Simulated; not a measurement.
# Tb4Sn4Rh3Ir, a composed functional: a self-consistent calculation at fixed positions

Program: an electronic-structure code (development build), plane waves with its own PAW datasets. The cell is a crystal's, with a point defect. It was generated, and needn't be a real material.

## Input

Lengths are in Å, energies in eV and positions fractional. Keys for the starting density, mixing and convergence are left out.

```yaml
crystal:
  lattice:
    - [7.0531, 0.077575, -0.001315]
    - [0.046426, 4.399498, -0.075987]
    - [-0.001616, -0.156014, 8.729421]
  atoms:
    - { symbol: Tb, position: [0.08556, 0.252349, 0.813849] }
    - { symbol: Tb, position: [0.466405, 0.718738, 0.306542] }
    - { symbol: Tb, position: [0.524244, 0.276858, 0.671911] }
    - { symbol: Tb, position: [0.906163, 0.760502, 0.143448] }
    - { symbol: Sn, position: [0.110764, 0.266414, 0.425794] }
    - { symbol: Sn, position: [0.337578, 0.679571, 0.905297] }
    - { symbol: Sn, position: [0.640579, 0.287692, 0.049994] }
    - { symbol: Sn, position: [0.795452, 0.763431, 0.549829] }
    - { symbol: Rh, position: [0.714249, 0.270595, 0.384748] }
    - { symbol: Ir, position: [0.787115, 0.719307, 0.870985] }
    - { symbol: Rh, position: [0.243469, 0.258286, 0.11457] }
    - { symbol: Rh, position: [0.276272, 0.753218, 0.642403] }
kpoints:
  mp_grid: { grid: [3, 4, 2], shift: [0.5, 0.0, 0.5] }
magnetization:
  spin_polarized: false
scf:
  occupations: { method: cold, width: 0.1721 }
hamiltonian:
  pseudopotentials: { kind: paw }
  xc: { exchange: r2scan, correlation: pbe }
basis:
  ecutwfc: 500
```

## Result

- Free energy: -95149.9897 eV per cell, -7929.1658 eV per atom (its zero depends on the PAW datasets)
- Energy extrapolated to zero smearing: -95149.9781 eV per cell
- Valence electrons: 200
- k-points at the start of the run: 12
- Spin: not polarised

Electrons near each atom are the smooth valence density's integral over a sphere (radii in Å: Tb 1.40, Sn 1.40, Rh 1.40, Ir 1.40). The spheres may overlap, only waves up to 11 Å⁻¹ are summed, and the values aren't ionic charges.

| Atom | Electrons |
|---|---|
| Tb 1 | 16.90 |
| Tb 2 | 16.81 |
| Tb 3 | 16.91 |
| Tb 4 | 16.93 |
| Sn 5 | 12.19 |
| Sn 6 | 12.56 |
| Sn 7 | 12.38 |
| Sn 8 | 12.33 |
| Rh 9 | 16.39 |
| Ir 10 | 16.04 |
| Rh 11 | 16.22 |
| Rh 12 | 16.45 |

Long-wave Fourier components of the smooth valence density, as its integral over the cell times exp(-iG·r), in electrons:

| h k l | d, Å | Re | Im |
|---|---|---|---|
| 0 0 1 | 8.725 | 3.52 | 5.72 |
| 1 0 0 | 7.052 | -7.85 | 1.97 |
| 1 0 1 | 5.485 | 21.7 | -3.24 |
| 1 0 -1 | 5.484 | -1.66 | -5.45 |
| 0 1 0 | 4.397 | -16.6 | -1.43 |
| 0 0 2 | 4.363 | -5.47 | -0.54 |
| 0 1 -1 | 3.983 | -0.76 | 4.14 |
| 0 1 1 | 3.872 | -7.53 | 1.40 |
| 1 1 0 | 3.768 | -1.60 | 0.06 |
| 1 0 2 | 3.710 | -3.83 | 17.6 |
| 1 0 -2 | 3.710 | 16.9 | 8.11 |
| 1 -1 0 | 3.695 | 17.7 | 1.04 |
| 2 0 0 | 3.526 | -22.0 | -0.12 |
| 1 1 -1 | 3.497 | -11.4 | 6.04 |

This state isn't known to be the ground state.
